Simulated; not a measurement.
# Yb2Ir4, PBEsol: a self-consistent calculation at fixed positions

Program: an electronic-structure code (development build), plane waves with its own PAW datasets. The cell is a known structure type with other elements put in, at an estimated volume. It was generated, and needn't be a real material.

## Input

Lengths are in Å, energies in eV and positions fractional. Keys for the starting density, mixing and convergence are left out.

```yaml
crystal:
  lattice:
    - [0.0, 3.63857, 3.63857]
    - [3.63857, 0.0, 3.63857]
    - [3.63857, 3.63857, 0.0]
  atoms:
    - { symbol: Yb, position: [0.0, 0.0, 0.0] }
    - { symbol: Yb, position: [0.25, 0.25, 0.25] }
    - { symbol: Ir, position: [0.625, 0.625, 0.625] }
    - { symbol: Ir, position: [0.125, 0.625, 0.625] }
    - { symbol: Ir, position: [0.625, 0.625, 0.125] }
    - { symbol: Ir, position: [0.625, 0.125, 0.625] }
kpoints:
  mp_grid: { grid: [4, 4, 4], shift: [0.0, 0.0, 0.0] }
magnetization:
  spin_polarized: false
scf:
  occupations: { method: cold, width: 0.0136 }
  lower_state_search: "off"
hamiltonian:
  pseudopotentials: { kind: paw }
  xc: pbesol
basis:
  ecutwfc: 420
```

## Result

- Free energy: -74552.3782 eV per cell, -12425.3964 eV per atom (its zero depends on the PAW datasets)
- Energy extrapolated to zero smearing: -74552.3783 eV per cell
- Valence electrons: 116
- k-points at the start of the run: 8
- Spin: not polarised

Electrons near each atom are the smooth valence density's integral over a sphere (radii in Å: Yb 1.40, Ir 1.40). The spheres may overlap, only waves up to 11 Å⁻¹ are summed, and the values aren't ionic charges.

| Atom | Electrons |
|---|---|
| Yb 1 | 22.31 |
| Yb 2 | 22.31 |
| Ir 3 | 16.41 |
| Ir 4 | 16.41 |
| Ir 5 | 16.41 |
| Ir 6 | 16.41 |

Long-wave Fourier components of the smooth valence density, as its integral over the cell times exp(-iG·r), in electrons:

| h k l | d, Å | Re | Im |
|---|---|---|---|
| 0 0 1 | 4.202 | 1.28 | -1.28 |
| 0 1 0 | 4.202 | 1.28 | -1.28 |
| 1 0 0 | 4.202 | 1.28 | -1.28 |
| 1 1 1 | 4.202 | 1.28 | 1.28 |
| 0 1 -1 | 2.573 | 29.5 | 0.00 |
| 1 0 -1 | 2.573 | 29.5 | 0.00 |
| 1 1 2 | 2.573 | 29.5 | 0.00 |
| 1 2 1 | 2.573 | 29.5 | 0.00 |
| 1 -1 0 | 2.573 | 29.5 | 0.00 |
| 2 1 1 | 2.573 | 29.5 | 0.00 |
| 0 1 2 | 2.194 | 22.4 | 22.4 |
| 0 2 1 | 2.194 | 22.4 | 22.4 |
| 1 0 2 | 2.194 | 22.4 | 22.4 |
| 1 1 -1 | 2.194 | 22.4 | -22.4 |

This state isn't known to be the ground state.
